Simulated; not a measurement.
# Si4Hg4, a composed functional: a self-consistent calculation at fixed positions

Program: an electronic-structure code (development build), plane waves with its own PAW datasets. The cell is a crystal's, with a point defect. It was generated, and needn't be a real material.

## Input

Lengths are in Å, energies in eV and positions fractional. Keys for the starting density, mixing and convergence are left out.

```yaml
crystal:
  lattice:
    - [-3.020792, 0.040531, 2.941341]
    - [3.017017, -5.986716, 2.856505]
    - [2.904064, 5.954825, 2.905674]
  atoms:
    - { symbol: Si, position: [0.95216, 0.975902, 0.002653] }
    - { symbol: Si, position: [0.008128, 0.495244, 0.50868] }
    - { symbol: Hg, position: [0.484389, 0.01446, 0.513525] }
    - { symbol: Si, position: [0.465765, 0.49243, 0.022836] }
    - { symbol: Hg, position: [0.019261, 0.122273, 0.35903] }
    - { symbol: Hg, position: [0.973442, 0.608834, 0.872073] }
    - { symbol: Hg, position: [0.480441, 0.156332, 0.890273] }
    - { symbol: Si, position: [0.528564, 0.653035, 0.373563] }
kpoints:
  mp_grid: { grid: [4, 3, 3], shift: [0.0, 0.5, 0.0] }
magnetization:
  spin_polarized: false
scf:
  occupations: { method: fermi_dirac, width: 0.0147 }
  lower_state_search: "off"
hamiltonian:
  pseudopotentials: { kind: paw }
  xc:
    exchange: { pbe: { weight: 1.0, kappa: 1.256, mu: 0.1151 } }
    correlation: pbe
basis:
  ecutwfc: 420
```

## Result

- Free energy: -57030.6190 eV per cell, -7128.8274 eV per atom (its zero depends on the PAW datasets)
- Energy extrapolated to zero smearing: -57030.6177 eV per cell
- Valence electrons: 96
- k-points at the start of the run: 19
- Spin: not polarised

Electrons near each atom are the smooth valence density's integral over a sphere (radii in Å: Si 1.40, Hg 1.40). The spheres may overlap, only waves up to 11 Å⁻¹ are summed, and the values aren't ionic charges.

| Atom | Electrons |
|---|---|
| Si 1 | 3.12 |
| Si 2 | 3.06 |
| Hg 3 | 18.81 |
| Si 4 | 3.36 |
| Hg 5 | 18.80 |
| Hg 6 | 18.73 |
| Hg 7 | 18.79 |
| Si 8 | 3.12 |

Long-wave Fourier components of the smooth valence density, as its integral over the cell times exp(-iG·r), in electrons:

| h k l | d, Å | Re | Im |
|---|---|---|---|
| 0 1 0 | 6.815 | 22.0 | -15.0 |
| 0 0 1 | 6.769 | -2.04 | 9.48 |
| 0 1 -1 | 5.970 | -16.9 | 14.9 |
| 1 0 0 | 4.214 | -0.22 | -2.29 |
| 0 1 1 | 4.130 | -26.9 | -5.29 |
| 1 -1 0 | 3.638 | -15.8 | -15.8 |
| 1 0 -1 | 3.596 | 5.12 | 12.4 |
| 0 2 -1 | 3.595 | -21.1 | -6.24 |
| 0 1 -2 | 3.575 | 1.54 | -5.77 |
| 1 0 1 | 3.560 | 1.87 | -6.79 |
| 1 1 0 | 3.533 | -24.6 | 6.26 |
| 1 -1 1 | 3.474 | 21.8 | -41.2 |
| 1 1 -1 | 3.412 | 17.2 | 44.2 |
| 0 2 0 | 3.408 | 15.0 | -42.9 |

This state isn't known to be the ground state.
